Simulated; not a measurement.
# O4Yb2H2, PBE: a self-consistent calculation at fixed positions

Program: an electronic-structure code (development build), plane waves with its own PAW datasets. The cell is disordered. It was generated, and needn't be a real material.

## Input

Lengths are in Å, energies in eV and positions fractional. Keys for the starting density, mixing and convergence are left out.

```yaml
crystal:
  lattice:
    - [3.817618, -0.531898, 0.103214]
    - [0.759709, 4.755895, -0.549592]
    - [0.688517, 0.090778, 4.895392]
  atoms:
    - { symbol: O, position: [0.195282, 0.304944, 0.080921] }
    - { symbol: O, position: [0.301617, 0.639283, 0.023119] }
    - { symbol: Yb, position: [0.644157, 0.14991, 0.350837] }
    - { symbol: Yb, position: [0.104023, 0.666124, 0.553765] }
    - { symbol: O, position: [0.598822, 0.315513, 0.884561] }
    - { symbol: O, position: [0.945897, 0.08971, 0.865952] }
    - { symbol: H, position: [0.945043, 0.468168, 0.954941] }
    - { symbol: H, position: [0.561969, 0.584385, 0.770038] }
kpoints:
  mp_grid: { grid: [5, 4, 4], shift: [0.0, 0.0, 0.0] }
magnetization:
  spin_polarized: false
scf:
  occupations: { method: fermi_dirac }
  lower_state_search: "off"
hamiltonian:
  pseudopotentials: { kind: paw }
  xc: pbe
basis:
  ecutwfc: 420
```

## Result

- Free energy: -29879.3979 eV per cell, -3734.9247 eV per atom (its zero depends on the PAW datasets)
- Energy extrapolated to zero smearing: -29879.3155 eV per cell
- Valence electrons: 74
- k-points at the start of the run: 42
- Spin: not polarised

Electrons near each atom are the smooth valence density's integral over a sphere (radii in Å: O 0.95, Yb 1.40, H 0.66). The spheres may overlap, only waves up to 11 Å⁻¹ are summed, and the values aren't ionic charges.

| Atom | Electrons |
|---|---|
| O 1 | 5.58 |
| O 2 | 5.52 |
| Yb 3 | 22.08 |
| Yb 4 | 22.13 |
| O 5 | 5.54 |
| O 6 | 5.49 |
| H 7 | 0.52 |
| H 8 | 0.60 |

Long-wave Fourier components of the smooth valence density, as the integral over the cell of the density times exp(-iG·r), in electrons:

| h k l | d, Å | Re | Im |
|---|---|---|---|
| 0 0 1 | 4.865 | -12.8 | -4.41 |
| 0 1 0 | 4.833 | -2.51 | -7.08 |
| 1 0 0 | 3.803 | 4.01 | -0.92 |
| 0 1 -1 | 3.567 | 12.7 | -2.13 |
| 0 1 1 | 3.305 | -15.0 | -19.8 |
| 1 0 1 | 3.267 | 2.38 | 9.87 |
| 1 1 0 | 3.032 | 14.3 | 34.3 |
| 1 -1 0 | 2.948 | -28.4 | -1.18 |
| 1 0 -1 | 2.784 | -13.2 | -14.5 |
| 1 -1 1 | 2.740 | 27.4 | 19.1 |
| 1 1 1 | 2.674 | 7.52 | -16.9 |
| 1 1 -1 | 2.483 | -5.84 | -23.7 |
| 0 0 2 | 2.433 | 12.2 | 8.06 |
| 0 2 0 | 2.416 | -15.3 | -28.2 |

This state isn't known to be the ground state.
